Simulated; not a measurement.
# Y2Co2AlC, PBEsol: a self-consistent calculation at fixed positions

Program: an electronic-structure code (development build), plane waves with its own PAW datasets. The cell is a known structure type with other elements put in, at an estimated volume. It was generated, and needn't be a real material.

## Input

Lengths are in Å, energies in eV and positions fractional. Keys for the starting density, mixing and convergence are left out.

```yaml
crystal:
  lattice:
    - [-2.048377, 3.041666, 4.374594]
    - [4.096754, 0.0, 0.0]
    - [2.048377, 3.041666, -4.374594]
  atoms:
    - { symbol: "Y", position: [0.19023, 0.69023, 0.80977] }
    - { symbol: "Y", position: [0.80977, 0.30977, 0.19023] }
    - { symbol: Co, position: [0.292, 0.0, 0.292] }
    - { symbol: Co, position: [0.708, 0.0, 0.708] }
    - { symbol: Al, position: [0.5, 0.5, 0.5] }
    - { symbol: C, position: [0.0, 0.0, 0.0] }
kpoints:
  mp_grid: { grid: [4, 5, 4], shift: [0.0, 0.0, 0.0] }
magnetization:
  spin_polarized: false
scf:
  occupations: { method: gaussian, width: 0.1086 }
  lower_state_search: "off"
hamiltonian:
  pseudopotentials: { kind: paw }
  xc: pbesol
basis:
  ecutwfc: 420
```

## Result

- Free energy: -18549.8672 eV per cell, -3091.6445 eV per atom (its zero depends on the PAW datasets)
- Energy extrapolated to zero smearing: -18549.8580 eV per cell
- Valence electrons: 63
- k-points at the start of the run: 27
- Spin: not polarised

Electrons near each atom are the smooth valence density's integral over a sphere (radii in Å: Y 1.40, Co 1.39, Al 1.40, C 1.06). The spheres may overlap, only waves up to 11 Å⁻¹ are summed, and the values aren't ionic charges.

| Atom | Electrons |
|---|---|
| Y 1 | 8.81 |
| Y 2 | 8.81 |
| Co 3 | 17.20 |
| Co 4 | 17.20 |
| Al 5 | 2.30 |
| C 6 | 3.93 |

Long-wave Fourier components of the smooth valence density, as its integral over the cell times exp(-iG·r), in electrons:

| h k l | d, Å | Re | Im |
|---|---|---|---|
| 0 0 1 | 4.995 | -0.44 | 0.00 |
| 1 0 0 | 4.995 | -0.44 | 0.00 |
| 1 0 -1 | 4.375 | 23.2 | 0.00 |
| 0 1 0 | 3.710 | 24.9 | 0.00 |
| 1 -1 -1 | 3.710 | 24.8 | 0.00 |
| 0 1 1 | 3.398 | -15.5 | 0.00 |
| 1 -1 0 | 3.398 | -15.5 | 0.00 |
| 1 0 1 | 3.042 | -8.45 | 0.00 |
| 0 1 -1 | 2.684 | 2.84 | 0.00 |
| 1 1 0 | 2.684 | 2.84 | 0.00 |
| 1 -1 -2 | 2.684 | 2.84 | 0.00 |
| 2 -1 -1 | 2.684 | 2.84 | 0.00 |
| 1 0 -2 | 2.630 | -12.3 | 0.00 |
| 2 0 -1 | 2.630 | -12.3 | 0.00 |

This state isn't known to be the ground state.
